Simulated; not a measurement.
# Si2LuPt2, a composed functional: a self-consistent calculation at fixed positions

Program: an electronic-structure code (development build), plane waves with its own PAW datasets. The cell is strained, with displaced atoms. It was generated, and needn't be a real material.

## Input

Lengths are in Å, energies in eV and positions fractional. Keys for the starting density, mixing and convergence are left out.

```yaml
crystal:
  lattice:
    - [-0.063122, 4.139083, -0.058813]
    - [4.148253, -0.063122, -0.093076]
    - [2.15551, 2.109348, -4.87632]
  atoms:
    - { symbol: Si, position: [0.377384, 0.368462, 0.254353] }
    - { symbol: Si, position: [0.640802, 0.643523, 0.740286] }
    - { symbol: Lu, position: [0.038431, 0.015071, 0.994332] }
    - { symbol: Pt, position: [0.793108, 0.266631, 0.478757] }
    - { symbol: Pt, position: [0.240046, 0.759464, 0.506398] }
kpoints:
  mp_grid: { grid: [5, 5, 4], shift: [0.0, 0.0, 0.0] }
magnetization:
  spin_polarized: false
scf:
  occupations: { method: tetrahedron }
  lower_state_search: "off"
hamiltonian:
  pseudopotentials: { kind: paw }
  xc: { exchange: slater, correlation: lda }
basis:
  ecutwfc: 420
```

## Result

- Free energy: -40204.7177 eV per cell, -8040.9435 eV per atom (its zero depends on the PAW datasets)
- Valence electrons: 69
- k-points at the start of the run: 51
- Spin: not polarised

Electrons near each atom are the smooth valence density's integral over a sphere (radii in Å: Si 1.40, Lu 1.40, Pt 1.40). The spheres may overlap, only waves up to 11 Å⁻¹ are summed, and the values aren't ionic charges.

| Atom | Electrons |
|---|---|
| Si 1 | 4.18 |
| Si 2 | 4.06 |
| Lu 3 | 22.85 |
| Pt 4 | 17.45 |
| Pt 5 | 17.45 |

Long-wave Fourier components of the smooth valence density, as its integral over the cell times exp(-iG·r), in electrons:

| h k l | d, Å | Re | Im |
|---|---|---|---|
| 0 0 1 | 4.795 | -8.20 | -0.61 |
| 0 1 1 | 3.870 | 15.0 | -1.04 |
| 1 0 1 | 3.840 | 14.3 | -3.76 |
| 1 0 0 | 3.757 | 20.6 | -4.93 |
| 0 1 0 | 3.741 | 16.2 | -1.69 |
| 1 -1 0 | 2.974 | -2.35 | -2.07 |
| 1 1 1 | 2.882 | -2.79 | -2.19 |
| 0 1 2 | 2.590 | 19.3 | -0.34 |
| 1 0 2 | 2.567 | 16.0 | -2.65 |
| 1 -1 -1 | 2.541 | 32.8 | -4.01 |
| 1 1 2 | 2.531 | 32.9 | -5.71 |
| 1 -1 1 | 2.514 | 33.0 | -1.25 |
| 1 0 -1 | 2.493 | 10.9 | -3.53 |
| 0 1 -1 | 2.476 | 17.7 | -2.25 |

This state isn't known to be the ground state.
